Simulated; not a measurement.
# As2Hg6O8, PBE: a self-consistent calculation at fixed positions

Program: an electronic-structure code (development build), plane waves with its own PAW datasets. The cell is a known structure type with other elements put in, then strained and with its atoms displaced. It was generated, and needn't be a real material.

## Input

Lengths are in Å, energies in eV and positions fractional. Keys for the starting density, mixing and convergence are left out.

```yaml
crystal:
  lattice:
    - [6.245612, 0.05348, 0.009324]
    - [0.05348, 6.176279, -0.014041]
    - [0.009324, -0.014041, 6.296042]
  atoms:
    - { symbol: As, position: [0.998395, 0.998184, 0.999069] }
    - { symbol: As, position: [0.496486, 0.503232, 0.503854] }
    - { symbol: Hg, position: [0.50051, 0.253071, 0.003617] }
    - { symbol: Hg, position: [0.752088, 0.999803, 0.497217] }
    - { symbol: Hg, position: [0.501632, 0.74659, 0.002139] }
    - { symbol: Hg, position: [0.255341, 0.008867, 0.493784] }
    - { symbol: Hg, position: [0.00084, 0.498571, 0.248663] }
    - { symbol: Hg, position: [0.993767, 0.506774, 0.747128] }
    - { symbol: O, position: [0.351389, 0.349336, 0.346394] }
    - { symbol: O, position: [0.849977, 0.156171, 0.152858] }
    - { symbol: O, position: [0.655248, 0.655844, 0.348898] }
    - { symbol: O, position: [0.154011, 0.847138, 0.151044] }
    - { symbol: O, position: [0.339811, 0.650842, 0.659155] }
    - { symbol: O, position: [0.842576, 0.845275, 0.844776] }
    - { symbol: O, position: [0.657471, 0.347889, 0.655277] }
    - { symbol: O, position: [0.160309, 0.154097, 0.840886] }
kpoints:
  mp_grid: { grid: [3, 3, 3], shift: [0.0, 0.5, 0.0] }
magnetization:
  spin_polarized: false
scf:
  occupations: { method: fermi_dirac }
  lower_state_search: "off"
hamiltonian:
  pseudopotentials: { kind: paw }
  xc: pbe
basis:
  ecutwfc: 420
```

## Result

- Free energy: -97118.5571 eV per cell, -6069.9098 eV per atom (its zero depends on the PAW datasets)
- Energy extrapolated to zero smearing: -97118.4496 eV per cell
- Valence electrons: 198
- k-points at the start of the run: 14
- Spin: not polarised

Electrons near each atom are the smooth valence density's integral over a sphere (radii in Å: As 1.40, Hg 1.40, O 0.95). The spheres may overlap, only waves up to 11 Å⁻¹ are summed, and the values aren't ionic charges.

| Atom | Electrons |
|---|---|
| As 1 | 17.14 |
| As 2 | 17.23 |
| Hg 3 | 18.47 |
| Hg 4 | 18.47 |
| Hg 5 | 18.47 |
| Hg 6 | 18.48 |
| Hg 7 | 18.47 |
| Hg 8 | 18.47 |
| O 9 | 5.79 |
| O 10 | 5.79 |
| O 11 | 5.74 |
| O 12 | 5.79 |
| O 13 | 5.79 |
| O 14 | 5.76 |
| O 15 | 5.75 |
| O 16 | 5.70 |

Long-wave Fourier components of the smooth valence density, as its integral over the cell times exp(-iG·r), in electrons:

| h k l | d, Å | Re | Im |
|---|---|---|---|
| 0 0 1 | 6.296 | -0.14 | -0.86 |
| 1 0 0 | 6.245 | -0.39 | 0.62 |
| 0 1 0 | 6.176 | -0.96 | 0.07 |
| 1 0 1 | 4.441 | 4.80 | 0.69 |
| 1 1 0 | 4.429 | 4.87 | 0.36 |
| 1 0 -1 | 4.427 | 6.39 | 0.00 |
| 0 1 -1 | 4.419 | 6.20 | 1.96 |
| 0 1 1 | 4.399 | 4.19 | -0.32 |
| 1 -1 0 | 4.354 | 7.02 | -0.75 |
| 1 1 -1 | 3.625 | 2.20 | -0.06 |
| 1 1 1 | 3.621 | 1.45 | 0.15 |
| 1 -1 1 | 3.590 | 1.05 | -0.16 |
| 1 -1 -1 | 3.572 | -0.84 | -0.70 |
| 0 0 2 | 3.148 | 32.9 | -0.56 |

This state isn't known to be the ground state.
